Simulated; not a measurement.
# CrO2H, PBE0: a self-consistent calculation at fixed positions

Program: an electronic-structure code (development build), plane waves with its own PAW datasets. The cell is strained, with displaced atoms. It was generated, and needn't be a real material.

## Input

Lengths are in Å, energies in eV and positions fractional. Keys for the starting density, mixing and convergence are left out.

```yaml
crystal:
  lattice:
    - [2.924432, 0.005856, -0.017142]
    - [-1.457145, 2.524369, 0.002577]
    - [-1.486171, 0.829146, 4.363531]
  atoms:
    - { symbol: Cr, position: [0.021615, 0.00986, 0.982405], spin: 3.0 }
    - { symbol: O, position: [0.609373, 0.390912, 0.820563] }
    - { symbol: O, position: [0.450201, 0.582367, 0.287402] }
    - { symbol: H, position: [0.511687, 0.514488, 0.462282] }
kpoints:
  mp_grid: { grid: [7, 7, 4], shift: [0, 0, 0] }
magnetization:
  spin_polarized: true
scf:
  occupations: { method: fermi_dirac }
hamiltonian:
  pseudopotentials: { kind: paw }
  xc: pbe0
basis:
  ecutwfc: 420
```

## Result

- Free energy: -4526.9584 eV per cell, -1131.7396 eV per atom (its zero depends on the PAW datasets)
- Energy extrapolated to zero smearing: -4526.9584 eV per cell
- Valence electrons: 27
- k-points at the start of the run: 99
- Spin: collinear
- Total spin moment of the cell: about 3.0 μB

Electrons near each atom are the smooth valence density's integral over a sphere (radii in Å: Cr 1.40, O 0.95, H 0.66). The spheres may overlap, only waves up to 11 Å⁻¹ are summed, and the values aren't ionic charges. The spin moments are the program's own, from other spheres that don't overlap.

| Atom | Electrons | Spin moment, μB |
|---|---|---|
| Cr 1 | 14.51 | 2.25 |
| O 2 | 5.97 | 0.05 |
| O 3 | 6.13 | 0.01 |
| H 4 | 1.81 | 0.00 |

Long-wave Fourier components of the smooth valence density, as the integral over the cell of the density times exp(-iG·r), in electrons:

| h k l | d, Å | Re | Im |
|---|---|---|---|
| 0 0 1 | 4.357 | 11.4 | 0.61 |
| 1 -1 -1 | 2.485 | 0.91 | -1.87 |
| 0 1 0 | 2.483 | 1.16 | -1.03 |
| 1 0 0 | 2.483 | 0.79 | 0.24 |
| 1 0 -1 | 2.374 | 10.9 | -1.58 |
| 0 1 1 | 2.353 | 11.6 | -0.47 |
| 1 -1 0 | 2.351 | 11.4 | -1.48 |
| 0 0 2 | 2.178 | 2.08 | 6.07 |
| 1 -1 -2 | 2.006 | 3.13 | -3.71 |
| 0 1 -1 | 2.004 | 3.24 | -2.98 |
| 1 0 1 | 1.991 | 3.97 | 1.71 |
| 1 0 -2 | 1.831 | 9.92 | 0.58 |
| 0 1 2 | 1.813 | 9.62 | -1.99 |
| 1 -1 1 | 1.810 | 9.66 | -2.76 |

This state isn't known to be the ground state. A hybrid can settle in a wrong state on a partly filled d or f shell, so these values are doubtful.
